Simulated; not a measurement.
# V2O4, PBEsol +U: a self-consistent calculation at fixed positions

Program: an electronic-structure code (development build), plane waves with its own PAW datasets. The cell is a known structure type with other elements put in, at an estimated volume. It was generated, and needn't be a real material.

## Input

Lengths are in Å, energies in eV and positions fractional. Keys for the starting density, mixing and convergence are left out.

```yaml
crystal:
  lattice:
    - [4.56207545, 0.0, 0.0]
    - [0.0, 4.56207545, 0.0]
    - [0.0, 0.0, 2.99888794]
  atoms:
    - { symbol: V, position: [0.0, 0.0, 0.0], spin: 1.0 }
    - { symbol: V, position: [0.5, 0.5, 0.5], spin: 1.0 }
    - { symbol: O, position: [0.304, 0.304, 0.0] }
    - { symbol: O, position: [0.696, 0.696, 0.0] }
    - { symbol: O, position: [0.804, 0.196, 0.5] }
    - { symbol: O, position: [0.196, 0.804, 0.5] }
kpoints:
  mp_grid: { grid: [4, 4, 6], shift: [0.5, 0.5, 0.0] }
magnetization:
  spin_polarized: true
scf:
  occupations: { method: gaussian, width: 0.062 }
hamiltonian:
  pseudopotentials: { kind: paw }
  xc: pbesol
  hubbard:
    projectors: all-electron-ortho-atomic
    sites: [{ species: V, l: d, u_eff: 6.55 }]
basis:
  ecutwfc: 420
```

## Result

- Free energy: -8007.1660 eV per cell, -1334.5277 eV per atom (its zero depends on the PAW datasets)
- Energy extrapolated to zero smearing: -8007.1660 eV per cell
- Valence electrons: 50
- k-points at the start of the run: 12
- Spin: collinear
- Total spin moment of the cell: about 2.0 μB

Electrons near each atom are the smooth valence density's integral over a sphere (radii in Å: V 1.40, O 0.95). The spheres may overlap, only waves up to 11 Å⁻¹ are summed, and the values aren't ionic charges. The spin moments are the program's own, from other spheres that don't overlap.

| Atom | Electrons | Spin moment, μB |
|---|---|---|
| V 1 | 12.92 | 0.93 |
| V 2 | 12.92 | 0.93 |
| O 3 | 5.74 | -0.09 |
| O 4 | 5.74 | -0.09 |
| O 5 | 5.74 | -0.09 |
| O 6 | 5.74 | -0.09 |

Long-wave Fourier components of the smooth valence density, as its integral over the cell times exp(-iG·r), in electrons:

| h k l | d, Å | Re | Im |
|---|---|---|---|
| 1 1 0 | 3.226 | 19.0 | 0.00 |
| 1 -1 0 | 3.226 | 19.0 | 0.00 |
| 0 1 1 | 2.506 | 8.79 | 0.00 |
| 0 1 -1 | 2.506 | 8.79 | 0.00 |
| 1 0 1 | 2.506 | 8.79 | 0.00 |
| 1 0 -1 | 2.506 | 8.79 | 0.00 |
| 0 2 0 | 2.281 | 1.94 | 0.00 |
| 2 0 0 | 2.281 | 1.94 | 0.00 |
| 1 1 1 | 2.196 | -12.1 | 0.00 |
| 1 1 -1 | 2.196 | -12.1 | 0.00 |
| 1 -1 1 | 2.196 | 12.1 | 0.00 |
| 1 -1 -1 | 2.196 | 12.1 | 0.00 |
| 1 2 0 | 2.040 | 7.55 | 0.00 |
| 1 -2 0 | 2.040 | -7.55 | 0.00 |

This state isn't known to be the ground state.
